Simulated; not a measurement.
# Se2Cu2, PBE with spin-orbit coupling: a self-consistent calculation at fixed positions

Program: an electronic-structure code (development build), plane waves with its own PAW datasets. The cell is a known structure type with other elements put in, at an estimated volume. It was generated, and needn't be a real material.

## Input

Lengths are in Å, energies in eV and positions fractional. Keys for the starting density, mixing and convergence are left out.

```yaml
crystal:
  lattice:
    - [3.80041255, 0.0, 0.0]
    - [-1.90020628, 3.2912543, 0.0]
    - [0.0, 0.0, 6.25172357]
  atoms:
    - { symbol: Se, position: [0.3333, 0.6667, 0.0] }
    - { symbol: Se, position: [0.6666, 0.3333, 0.5] }
    - { symbol: Cu, position: [0.3333, 0.6667, 0.375], spin: 1, spin_axis: [0.0, 0.0, 1.0] }
    - { symbol: Cu, position: [0.6666, 0.3333, 0.875], spin: 1, spin_axis: [0.0, 0.0, 1.0] }
kpoints:
  mp_grid: { grid: [6, 6, 3], shift: [0.0, 0.0, 0.0] }
magnetization:
  noncollinear: true
  spin_orbit: true
scf:
  occupations: { method: fermi_dirac }
hamiltonian:
  pseudopotentials: { kind: paw_fr }
  xc: pbe
basis:
  ecutwfc: 420
```

## Result

- Free energy: -24189.9574 eV per cell, -6047.4894 eV per atom (its zero depends on the PAW datasets)
- Energy extrapolated to zero smearing: -24189.8967 eV per cell
- Valence electrons: 70
- k-points at the start of the run: 33
- Spin: spinor wavefunctions, with every site's spin moment under 0.01 μB

Electrons near each atom are the smooth valence density's integral over a sphere (radii in Å: Se 1.40, Cu 1.40). The spheres may overlap, only waves up to 11 Å⁻¹ are summed, and the values aren't ionic charges.

| Atom | Electrons |
|---|---|
| Se 1 | 15.16 |
| Se 2 | 15.16 |
| Cu 3 | 18.81 |
| Cu 4 | 18.81 |

Long-wave Fourier components of the smooth valence density, as its integral over the cell times exp(-iG·r), in electrons:

| h k l | d, Å | Re | Im |
|---|---|---|---|
| 0 1 0 | 3.291 | -26.6 | 0.00 |
| 1 0 0 | 3.291 | -26.6 | -0.01 |
| 1 -1 0 | 3.291 | -26.6 | -0.01 |
| 0 0 2 | 3.126 | 22.2 | 29.5 |
| 0 1 1 | 2.912 | 17.5 | 0.90 |
| 0 1 -1 | 2.912 | -17.5 | 0.90 |
| 1 0 1 | 2.912 | -17.5 | -0.91 |
| 1 0 -1 | 2.912 | 17.5 | -0.90 |
| 1 -1 1 | 2.912 | 17.5 | 0.91 |
| 1 -1 -1 | 2.912 | -17.5 | 0.90 |
| 0 1 2 | 2.267 | -8.75 | -12.4 |
| 0 1 -2 | 2.267 | -8.75 | 12.4 |
| 1 0 2 | 2.267 | -8.75 | -12.4 |
| 1 0 -2 | 2.267 | -8.76 | 12.4 |

This state isn't known to be the ground state.
